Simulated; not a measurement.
# Cd2Cu2F8, r2SCAN: a self-consistent calculation at fixed positions

Program: an electronic-structure code (development build), plane waves with its own PAW datasets. The cell is strained, with displaced atoms. It was generated, and needn't be a real material.

## Input

Lengths are in Å, energies in eV and positions fractional. Keys for the starting density, mixing and convergence are left out.

```yaml
crystal:
  lattice:
    - [0.031846, 5.297733, -0.148306]
    - [5.10745, 0.031846, 0.146351]
    - [2.427911, 2.80842, -5.196356]
  atoms:
    - { symbol: Cd, position: [0.218274, 0.280789, 0.512917] }
    - { symbol: Cd, position: [0.732679, 0.746533, 0.510263] }
    - { symbol: Cu, position: [0.497892, 0.026525, 0.965798] }
    - { symbol: Cu, position: [0.016688, 0.437303, 0.982481] }
    - { symbol: F, position: [0.780303, 0.283129, 0.787172] }
    - { symbol: F, position: [0.303452, 0.450402, 0.782452] }
    - { symbol: F, position: [0.472737, 0.947298, 0.722278] }
    - { symbol: F, position: [0.973941, 0.821136, 0.739561] }
    - { symbol: F, position: [0.703078, 0.583125, 0.244429] }
    - { symbol: F, position: [0.165642, 0.650791, 0.286716] }
    - { symbol: F, position: [0.056593, 0.184523, 0.287269] }
    - { symbol: F, position: [0.589424, 0.1112, 0.207172] }
kpoints:
  mp_grid: { grid: [4, 4, 4], shift: [0.5, 0.0, 0.5] }
magnetization:
  spin_polarized: false
scf:
  occupations: { method: fermi_dirac, width: 0.0128 }
  lower_state_search: "off"
hamiltonian:
  pseudopotentials: { kind: paw }
  xc: r2scan
basis:
  ecutwfc: 500
```

## Result

- Free energy: -36273.0349 eV per cell, -3022.7529 eV per atom (its zero depends on the PAW datasets)
- Energy extrapolated to zero smearing: -36273.0324 eV per cell
- Valence electrons: 134
- k-points at the start of the run: 32
- Spin: not polarised

Electrons near each atom are the smooth valence density's integral over a sphere (radii in Å: Cd 1.40, Cu 1.40, F 0.96). The spheres may overlap, only waves up to 11 Å⁻¹ are summed, and the values aren't ionic charges.

| Atom | Electrons |
|---|---|
| Cd 1 | 18.72 |
| Cd 2 | 18.70 |
| Cu 3 | 19.69 |
| Cu 4 | 20.56 |
| F 5 | 6.91 |
| F 6 | 7.21 |
| F 7 | 6.81 |
| F 8 | 6.71 |
| F 9 | 6.72 |
| F 10 | 6.76 |
| F 11 | 6.75 |
| F 12 | 6.72 |

Long-wave Fourier components of the smooth valence density, as its integral over the cell times exp(-iG·r), in electrons:

| h k l | d, Å | Re | Im |
|---|---|---|---|
| 0 0 1 | 5.183 | -0.37 | 7.94 |
| 1 0 1 | 4.824 | -2.22 | -3.13 |
| 0 1 0 | 4.683 | -2.86 | -10.7 |
| 1 0 0 | 4.609 | 2.51 | 0.32 |
| 0 1 1 | 4.478 | 3.08 | -7.59 |
| 1 1 1 | 3.699 | -6.30 | -2.40 |
| 1 -1 0 | 3.646 | -8.29 | 12.3 |
| 1 -1 1 | 3.099 | -55.2 | -6.38 |
| 1 1 0 | 3.014 | -53.5 | 1.73 |
| 1 1 2 | 3.009 | -53.3 | -7.62 |
| 1 0 2 | 2.970 | 5.24 | 0.55 |
| 0 1 -1 | 2.939 | 2.06 | -15.2 |
| 1 -1 -1 | 2.877 | -50.4 | 1.75 |
| 1 0 -1 | 2.821 | -5.38 | 4.41 |

This state isn't known to be the ground state.
